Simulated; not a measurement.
# YOsS2, a composed functional: a self-consistent calculation at fixed positions

Program: an electronic-structure code (development build), plane waves with its own PAW datasets. The cell is a known structure type with other elements put in, at an estimated volume. It was generated, and needn't be a real material.

## Input

Lengths are in Å, energies in eV and positions fractional. Keys for the starting density, mixing and convergence are left out.

```yaml
crystal:
  lattice:
    - [3.669431, 0.0, 0.0]
    - [-1.834716, 3.177823, 0.0]
    - [0.0, -2.118545, 6.65588]
  atoms:
    - { symbol: "Y", position: [0.5, 0.0, 0.5] }
    - { symbol: Os, position: [0.0, 0.0, 0.0] }
    - { symbol: S, position: [0.23444, 0.46888, 0.70332] }
    - { symbol: S, position: [0.76556, 0.53112, 0.29668] }
kpoints:
  mp_grid: { grid: [6, 6, 3], shift: [0.0, 0.5, 0.5] }
magnetization:
  spin_polarized: false
scf:
  occupations: { method: fermi_dirac }
  lower_state_search: "off"
hamiltonian:
  pseudopotentials: { kind: paw }
  xc: { exchange: { rpbe: 0.62, rpw86: 0.38 }, correlation: pbe }
basis:
  ecutwfc: 420
```

## Result

- Free energy: -17106.9455 eV per cell, -4276.7364 eV per atom (its zero depends on the PAW datasets)
- Energy extrapolated to zero smearing: -17106.8426 eV per cell
- Valence electrons: 39
- k-points at the start of the run: 33
- Spin: not polarised

Electrons near each atom are the smooth valence density's integral over a sphere (radii in Å: Y 1.40, Os 1.40, S 1.32). The spheres may overlap, only waves up to 11 Å⁻¹ are summed, and the values aren't ionic charges.

| Atom | Electrons |
|---|---|
| Y 1 | 9.33 |
| Os 2 | 14.23 |
| S 3 | 5.55 |
| S 4 | 5.55 |

Long-wave Fourier components of the smooth valence density, as its integral over the cell times exp(-iG·r), in electrons:

| h k l | d, Å | Re | Im |
|---|---|---|---|
| 0 0 1 | 6.656 | 2.01 | 0.00 |
| 0 0 2 | 3.328 | 10.9 | 0.00 |
| 0 1 -1 | 3.138 | 4.47 | 0.00 |
| 1 0 0 | 3.138 | 4.47 | 0.00 |
| 1 -1 0 | 3.138 | 4.47 | 0.00 |
| 0 1 0 | 3.028 | 9.20 | 0.00 |
| 1 0 -1 | 3.028 | 9.19 | 0.00 |
| 1 -1 1 | 3.028 | 9.19 | 0.00 |
| 0 1 -2 | 2.681 | 16.5 | 0.00 |
| 1 0 1 | 2.681 | 16.5 | 0.00 |
| 1 -1 -1 | 2.681 | 16.5 | 0.00 |
| 0 1 1 | 2.487 | 4.96 | 0.00 |
| 1 0 -2 | 2.487 | 4.96 | 0.00 |
| 1 -1 2 | 2.487 | 4.96 | 0.00 |

This state isn't known to be the ground state.
